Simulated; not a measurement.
# Pb2Li4O6, a composed functional: a self-consistent calculation at fixed positions

Program: an electronic-structure code (development build), plane waves with its own PAW datasets. The cell is a known structure type with other elements put in, at an estimated volume. It was generated, and needn't be a real material.

## Input

Lengths are in Å, energies in eV and positions fractional. Keys for the starting density, mixing and convergence are left out.

```yaml
crystal:
  lattice:
    - [5.423419, 0.0, 0.0]
    - [-2.71171, 4.69682, 0.0]
    - [-2.71171, 1.565603, 5.377848]
  atoms:
    - { symbol: Pb, position: [0.0, 0.0, 0.0] }
    - { symbol: Pb, position: [0.5, 0.5, 0.5] }
    - { symbol: Li, position: [0.312, 0.688, 0.936] }
    - { symbol: Li, position: [0.812, 0.188, 0.436] }
    - { symbol: Li, position: [0.169, 0.831, 0.507] }
    - { symbol: Li, position: [0.669, 0.331, 0.007] }
    - { symbol: O, position: [0.8971, 0.7369, 0.7653] }
    - { symbol: O, position: [0.2631, 0.3949, 0.7653] }
    - { symbol: O, position: [0.6051, 0.1029, 0.7653] }
    - { symbol: O, position: [0.7631, 0.6029, 0.2653] }
    - { symbol: O, position: [0.1051, 0.2369, 0.2653] }
    - { symbol: O, position: [0.3971, 0.8949, 0.2653] }
kpoints:
  mp_grid: { grid: [4, 4, 4], shift: [0.0, 0.0, 0.5] }
magnetization:
  spin_polarized: false
scf:
  occupations: { method: fermi_dirac, width: 0.0703 }
  lower_state_search: "off"
hamiltonian:
  pseudopotentials: { kind: paw }
  xc: { exchange: { slater: 0.46, rpw86: 0.54 }, correlation: pbe }
basis:
  ecutwfc: 420
```

## Result

- Free energy: -27715.6158 eV per cell, -2309.6347 eV per atom (its zero depends on the PAW datasets)
- Energy extrapolated to zero smearing: -27715.6151 eV per cell
- Valence electrons: 76
- k-points at the start of the run: 10
- Spin: not polarised

Electrons near each atom are the smooth valence density's integral over a sphere (radii in Å: Pb 1.40, Li 1.40, O 0.95). The spheres may overlap, only waves up to 11 Å⁻¹ are summed, and the values aren't ionic charges.

| Atom | Electrons |
|---|---|
| Pb 1 | 12.12 |
| Pb 2 | 12.12 |
| Li 3 | 2.95 |
| Li 4 | 2.95 |
| Li 5 | 3.03 |
| Li 6 | 3.03 |
| O 7 | 5.59 |
| O 8 | 5.59 |
| O 9 | 5.59 |
| O 10 | 5.59 |
| O 11 | 5.59 |
| O 12 | 5.59 |

Long-wave Fourier components of the smooth valence density, as the integral over the cell of the density times exp(-iG·r), in electrons:

| h k l | d, Å | Re | Im |
|---|---|---|---|
| 0 1 1 | 4.059 | 15.7 | -1.65 |
| 1 0 -1 | 4.059 | 15.7 | 1.65 |
| 1 -1 0 | 4.059 | 15.7 | -1.65 |
| 1 -1 -2 | 3.060 | 11.3 | 0.87 |
| 0 1 -1 | 3.060 | 11.3 | 0.87 |
| 1 0 1 | 3.060 | 11.3 | -0.87 |
| 2 -1 -1 | 2.712 | 8.07 | 0.00 |
| 1 1 0 | 2.712 | 8.07 | 0.00 |
| 1 -2 -1 | 2.712 | 8.07 | 0.00 |
| 0 0 2 | 2.689 | -5.37 | 7.07 |
| 1 1 1 | 2.421 | -19.1 | 1.85 |
| 1 1 -1 | 2.421 | 19.1 | 1.85 |
| 1 -2 -2 | 2.421 | 19.1 | 1.85 |
| 2 -1 0 | 2.421 | 19.1 | -1.85 |

This state isn't known to be the ground state.
